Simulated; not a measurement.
# In, PBE: a self-consistent calculation at fixed positions

Program: an electronic-structure code (development build), plane waves with its own PAW datasets. The system is an isolated atom, molecule or cluster in a periodic box.

## Input

Lengths are in Å, energies in eV and positions fractional. Keys for the starting density, mixing and convergence are left out.

```yaml
crystal:
  lattice:
    - [10.19064, 0.0, 0.0]
    - [0.0, 9.880999, 0.0]
    - [0.0, 0.0, 9.981284]
  atoms:
    - { symbol: In, position: [0.5, 0.5, 0.5], spin: 1.0 }
kpoints:
  mp_grid: { grid: [1, 1, 1], shift: [0.0, 0.0, 0.0] }
magnetization:
  spin_polarized: true
scf:
  occupations: { method: gaussian, width: 0.0851 }
hamiltonian:
  pseudopotentials: { kind: paw }
  xc: pbe
basis:
  ecutwfc: 420
```

## Result

- Free energy: -5595.5277 eV per cell, -5595.5277 eV per atom (its zero depends on the PAW datasets)
- Energy extrapolated to zero smearing: -5595.5182 eV per cell
- Valence electrons: 13
- k-points at the start of the run: 1 (the crystal's symmetry wasn't imposed)
- Spin: collinear
- Total spin moment of the cell: about 1.0 μB

Electrons near each atom are the smooth valence density's integral over a sphere (radii in Å: In 1.40). The spheres may overlap, only waves up to 11 Å⁻¹ are summed, and the values aren't ionic charges. The spin moments are the program's own, from other spheres that don't overlap.

| Atom | Electrons | Spin moment, μB |
|---|---|---|
| In 1 | 11.24 | 0.99 |

Long-wave Fourier components of the smooth valence density, as its integral over the cell times exp(-iG·r), in electrons:

| h k l | d, Å | Re | Im |
|---|---|---|---|
| 1 0 0 | 10.191 | -12.2 | 0.00 |
| 0 0 1 | 9.981 | -12.2 | 0.00 |
| 0 1 0 | 9.881 | -12.2 | 0.00 |
| 1 0 1 | 7.131 | 11.3 | 0.00 |
| 1 0 -1 | 7.131 | 11.6 | 0.00 |
| 1 1 0 | 7.094 | 11.6 | 0.00 |
| 1 -1 0 | 7.094 | 11.3 | 0.00 |
| 0 1 1 | 7.022 | 11.6 | 0.00 |
| 0 1 -1 | 7.022 | 11.4 | 0.00 |
| 1 1 1 | 5.782 | -10.9 | 0.00 |
| 1 1 -1 | 5.782 | -11.0 | 0.00 |
| 1 -1 1 | 5.782 | -10.5 | 0.00 |
| 1 -1 -1 | 5.782 | -11.0 | 0.00 |
| 2 0 0 | 5.095 | 10.3 | 0.00 |

This state isn't known to be the ground state.
